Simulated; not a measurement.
# Nd2NFO2Al, PBEsol: a self-consistent calculation at fixed positions

Program: an electronic-structure code (development build), plane waves with its own PAW datasets. The cell is a crystal's, with a point defect. It was generated, and needn't be a real material.

## Input

Lengths are in Å, energies in eV and positions fractional. Keys for the starting density, mixing and convergence are left out.

```yaml
crystal:
  lattice:
    - [0.051004, 3.767433, -0.040824]
    - [3.656678, 0.051004, 0.006746]
    - [1.842432, 1.978257, -6.249022]
  atoms:
    - { symbol: Nd, position: [0.654791, 0.64914, 0.699848] }
    - { symbol: "N", position: [0.161539, 0.162111, 0.660061] }
    - { symbol: F, position: [0.50518, 0.995417, 0.987846] }
    - { symbol: O, position: [0.995662, 0.508516, 0.984017] }
    - { symbol: Al, position: [0.010109, 0.009001, 0.995969] }
    - { symbol: O, position: [0.82671, 0.836044, 0.337931] }
    - { symbol: Nd, position: [0.350024, 0.365791, 0.273192] }
kpoints:
  mp_grid: { grid: [5, 5, 3], shift: [0.5, 0.5, 0.0] }
magnetization:
  spin_polarized: false
scf:
  occupations: { method: fermi_dirac }
  lower_state_search: "off"
hamiltonian:
  pseudopotentials: { kind: paw }
  xc: pbesol
basis:
  ecutwfc: 420
```

## Result

- Free energy: -17303.2111 eV per cell, -2471.8873 eV per atom (its zero depends on the PAW datasets)
- Energy extrapolated to zero smearing: -17302.6750 eV per cell
- Valence electrons: 55
- k-points at the start of the run: 38
- Spin: not polarised

Electrons near each atom are the smooth valence density's integral over a sphere (radii in Å: Nd 1.40, N 1.02, F 0.96, O 0.95, Al 1.40). The spheres may overlap, only waves up to 11 Å⁻¹ are summed, and the values aren't ionic charges.

| Atom | Electrons |
|---|---|
| Nd 1 | 11.68 |
| N 2 | 4.77 |
| F 3 | 6.83 |
| O 4 | 5.82 |
| Al 5 | 3.80 |
| O 6 | 5.63 |
| Nd 7 | 11.69 |

Long-wave Fourier components of the smooth valence density, as its integral over the cell times exp(-iG·r), in electrons:

| h k l | d, Å | Re | Im |
|---|---|---|---|
| 0 0 1 | 6.231 | 3.34 | -0.10 |
| 1 0 1 | 3.627 | -6.52 | -1.02 |
| 1 0 0 | 3.583 | -4.87 | 1.35 |
| 0 1 0 | 3.512 | -3.76 | 1.65 |
| 0 1 1 | 3.504 | -4.13 | -0.79 |
| 0 0 2 | 3.115 | -5.46 | 0.49 |
| 1 0 2 | 2.821 | 2.36 | 1.70 |
| 1 0 -1 | 2.760 | 2.89 | -1.16 |
| 0 1 -1 | 2.750 | 4.20 | -1.06 |
| 0 1 2 | 2.739 | 4.23 | 1.60 |
| 1 1 1 | 2.660 | 9.50 | -0.15 |
| 1 -1 0 | 2.588 | 8.94 | 0.57 |
| 1 1 2 | 2.457 | -13.9 | -2.64 |
| 1 1 0 | 2.435 | -14.3 | 1.01 |

This state isn't known to be the ground state.
